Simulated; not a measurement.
# ZrSe, PBE: a self-consistent calculation at fixed positions

Program: an electronic-structure code (development build), plane waves with its own PAW datasets. The cell is a known structure type with other elements put in, then strained and with its atoms displaced. It was generated, and needn't be a real material.

## Input

Lengths are in Å, energies in eV and positions fractional. Keys for the starting density, mixing and convergence are left out.

```yaml
crystal:
  lattice:
    - [-0.058686, 2.59704, 2.675487]
    - [2.727069, -0.127114, 2.743914]
    - [2.657459, 2.595856, -0.057503]
  atoms:
    - { symbol: Zr, position: [0.994257, 0.982914, 0.007189] }
    - { symbol: Se, position: [0.539669, 0.478096, 0.482388] }
kpoints:
  mp_grid: { grid: [6, 6, 6], shift: [0.0, 0.0, 0.0] }
magnetization:
  spin_polarized: false
scf:
  occupations: { method: methfessel_paxton, width: 0.011 }
  lower_state_search: "off"
hamiltonian:
  pseudopotentials: { kind: paw }
  xc: pbe
basis:
  ecutwfc: 420
```

## Result

- Free energy: -9654.8151 eV per cell, -4827.4076 eV per atom (its zero depends on the PAW datasets)
- Energy extrapolated to zero smearing: -9654.8151 eV per cell
- Valence electrons: 28
- k-points at the start of the run: 112
- Spin: not polarised

Electrons near each atom are the smooth valence density's integral over a sphere (radii in Å: Zr 1.40, Se 1.40). The spheres may overlap, only waves up to 11 Å⁻¹ are summed, and the values aren't ionic charges.

| Atom | Electrons |
|---|---|
| Zr 1 | 10.15 |
| Se 2 | 15.42 |

Long-wave Fourier components of the smooth valence density, as its integral over the cell times exp(-iG·r), in electrons:

| h k l | d, Å | Re | Im |
|---|---|---|---|
| 0 1 0 | 3.227 | -4.90 | -0.88 |
| 1 0 0 | 3.120 | -4.64 | 3.03 |
| 0 0 1 | 3.117 | -4.92 | -1.54 |
| 1 1 1 | 3.029 | -5.02 | 0.61 |
| 1 1 0 | 2.736 | 15.4 | -0.37 |
| 0 1 1 | 2.719 | 15.1 | 2.81 |
| 1 0 1 | 2.656 | 14.9 | -1.42 |
| 0 1 -1 | 1.952 | 10.6 | 0.66 |
| 1 -1 0 | 1.947 | 9.99 | -3.08 |
| 1 2 1 | 1.931 | 10.3 | 1.62 |
| 1 0 -1 | 1.927 | 9.94 | -2.42 |
| 2 1 1 | 1.863 | 9.68 | -1.44 |
| 1 1 2 | 1.856 | 9.83 | 0.93 |
| 1 2 0 | 1.675 | -4.37 | 0.30 |

This state isn't known to be the ground state.
